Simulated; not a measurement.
# LiGe3Pd, PBE: a self-consistent calculation at fixed positions

Program: an electronic-structure code (development build), plane waves with its own PAW datasets. The cell is a known structure type with other elements put in, then strained and with its atoms displaced. It was generated, and needn't be a real material.

## Input

Lengths are in Å, energies in eV and positions fractional. Keys for the starting density, mixing and convergence are left out.

```yaml
crystal:
  lattice:
    - [-0.007356, 4.212123, 0.021518]
    - [4.211431, -0.007356, -0.102501]
    - [2.232341, 2.075029, -5.301244]
  atoms:
    - { symbol: Li, position: [0.648829, 0.622076, 0.715776] }
    - { symbol: Ge, position: [0.789503, 0.273264, 0.482399] }
    - { symbol: Ge, position: [0.223611, 0.760274, 0.516083] }
    - { symbol: Pd, position: [0.979396, 0.013064, 0.012415] }
    - { symbol: Ge, position: [0.394522, 0.384612, 0.205782] }
kpoints:
  mp_grid: { grid: [5, 5, 4], shift: [0.5, 0.5, 0.0] }
magnetization:
  spin_polarized: false
scf:
  occupations: { method: fermi_dirac }
  lower_state_search: "off"
hamiltonian:
  pseudopotentials: { kind: paw }
  xc: pbe
basis:
  ecutwfc: 420
```

## Result

- Free energy: -20060.7466 eV per cell, -4012.1493 eV per atom (its zero depends on the PAW datasets)
- Energy extrapolated to zero smearing: -20060.6978 eV per cell
- Valence electrons: 63
- k-points at the start of the run: 51
- Spin: not polarised

Electrons near each atom are the smooth valence density's integral over a sphere (radii in Å: Li 1.40, Ge 1.40, Pd 1.40). The spheres may overlap, only waves up to 11 Å⁻¹ are summed, and the values aren't ionic charges.

| Atom | Electrons |
|---|---|
| Li 1 | 3.24 |
| Ge 2 | 12.92 |
| Ge 3 | 12.89 |
| Pd 4 | 16.94 |
| Ge 5 | 12.95 |

Long-wave Fourier components of the smooth valence density, as its integral over the cell times exp(-iG·r), in electrons:

| h k l | d, Å | Re | Im |
|---|---|---|---|
| 0 0 1 | 5.256 | -5.81 | -10.5 |
| 0 1 1 | 3.974 | 1.86 | 1.99 |
| 1 0 0 | 3.924 | 8.28 | -3.38 |
| 1 0 1 | 3.896 | 1.26 | 5.62 |
| 0 1 0 | 3.842 | 3.05 | -6.76 |
| 1 -1 0 | 2.981 | 3.87 | 0.31 |
| 1 1 1 | 2.972 | 4.20 | 3.39 |
| 0 1 2 | 2.760 | 18.0 | 5.37 |
| 1 0 -1 | 2.707 | 9.87 | -5.24 |
| 1 0 2 | 2.680 | 15.2 | 7.33 |
| 1 -1 -1 | 2.641 | 29.4 | 10.8 |
| 0 1 -1 | 2.630 | 18.3 | -7.36 |
| 0 0 2 | 2.628 | 18.6 | -6.87 |
| 1 1 2 | 2.618 | 30.6 | -10.2 |

This state isn't known to be the ground state.
